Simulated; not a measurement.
# P8Br6, PBE: a self-consistent calculation at fixed positions

Program: an electronic-structure code (development build), plane waves with its own PAW datasets. The cell is a known structure type with other elements put in, then strained and with its atoms displaced. It was generated, and needn't be a real material.

## Input

Lengths are in Å, energies in eV and positions fractional. Keys for the starting density, mixing and convergence are left out.

```yaml
crystal:
  lattice:
    - [-4.488656, 4.422619, 4.374535]
    - [4.477164, -4.401022, 4.341447]
    - [4.342406, 4.254772, -4.352939]
  atoms:
    - { symbol: P, position: [0.163004, 0.209789, 0.181564] }
    - { symbol: P, position: [0.854544, 0.518569, 0.008412] }
    - { symbol: P, position: [0.483692, 0.996208, 0.348538] }
    - { symbol: P, position: [0.019801, 0.855332, 0.496218] }
    - { symbol: P, position: [0.313943, 0.477253, 0.003117] }
    - { symbol: P, position: [0.694392, 0.630517, 0.659568] }
    - { symbol: P, position: [0.015166, 0.348656, 0.496194] }
    - { symbol: P, position: [0.482093, 0.034453, 0.865118] }
    - { symbol: Br, position: [0.26691, 0.64234, 0.415042] }
    - { symbol: Br, position: [0.387484, 0.243602, 0.605881] }
    - { symbol: Br, position: [0.724879, 0.862767, 0.130781] }
    - { symbol: Br, position: [0.133234, 0.71654, 0.80099] }
    - { symbol: Br, position: [0.63671, 0.381393, 0.24111] }
    - { symbol: Br, position: [0.893298, 0.121712, 0.767047] }
kpoints:
  mp_grid: { grid: [3, 3, 3], shift: [0.5, 0.5, 0.0] }
magnetization:
  spin_polarized: false
scf:
  occupations: { method: gaussian, width: 0.0158 }
  lower_state_search: "off"
hamiltonian:
  pseudopotentials: { kind: paw }
  xc: pbe
basis:
  ecutwfc: 420
```

## Result

- Free energy: -22728.8204 eV per cell, -1623.4872 eV per atom (its zero depends on the PAW datasets)
- Energy extrapolated to zero smearing: -22728.8196 eV per cell
- Valence electrons: 82
- k-points at the start of the run: 14
- Spin: not polarised

Electrons near each atom are the smooth valence density's integral over a sphere (radii in Å: P 1.39, Br 1.40). The spheres may overlap, only waves up to 11 Å⁻¹ are summed, and the values aren't ionic charges.

| Atom | Electrons |
|---|---|
| P 1 | 3.87 |
| P 2 | 3.81 |
| P 3 | 3.82 |
| P 4 | 3.85 |
| P 5 | 3.84 |
| P 6 | 3.85 |
| P 7 | 3.91 |
| P 8 | 3.91 |
| Br 9 | 5.92 |
| Br 10 | 5.91 |
| Br 11 | 5.89 |
| Br 12 | 5.97 |
| Br 13 | 5.91 |
| Br 14 | 5.89 |

Long-wave Fourier components of the smooth valence density, as its integral over the cell times exp(-iG·r), in electrons:

| h k l | d, Å | Re | Im |
|---|---|---|---|
| 1 -1 0 | 6.289 | -1.35 | -0.90 |
| 1 0 -1 | 6.206 | -3.04 | 0.78 |
| 0 1 0 | 6.190 | -2.41 | -0.98 |
| 1 0 0 | 6.163 | 0.26 | -1.89 |
| 0 1 -1 | 6.133 | 0.84 | -2.14 |
| 0 0 1 | 6.082 | -2.81 | 0.78 |
| 1 -1 -1 | 4.408 | -0.71 | 3.99 |
| 1 1 -1 | 4.358 | -0.94 | -2.65 |
| 1 -1 1 | 4.337 | 2.64 | 0.72 |
| 2 -1 -1 | 3.629 | 3.67 | 5.33 |
| 1 -2 0 | 3.617 | 0.76 | 7.81 |
| 2 -1 0 | 3.601 | 1.95 | 9.63 |
| 2 0 -1 | 3.591 | 1.05 | -5.30 |
| 1 -2 1 | 3.586 | -2.05 | -4.91 |

This state isn't known to be the ground state.
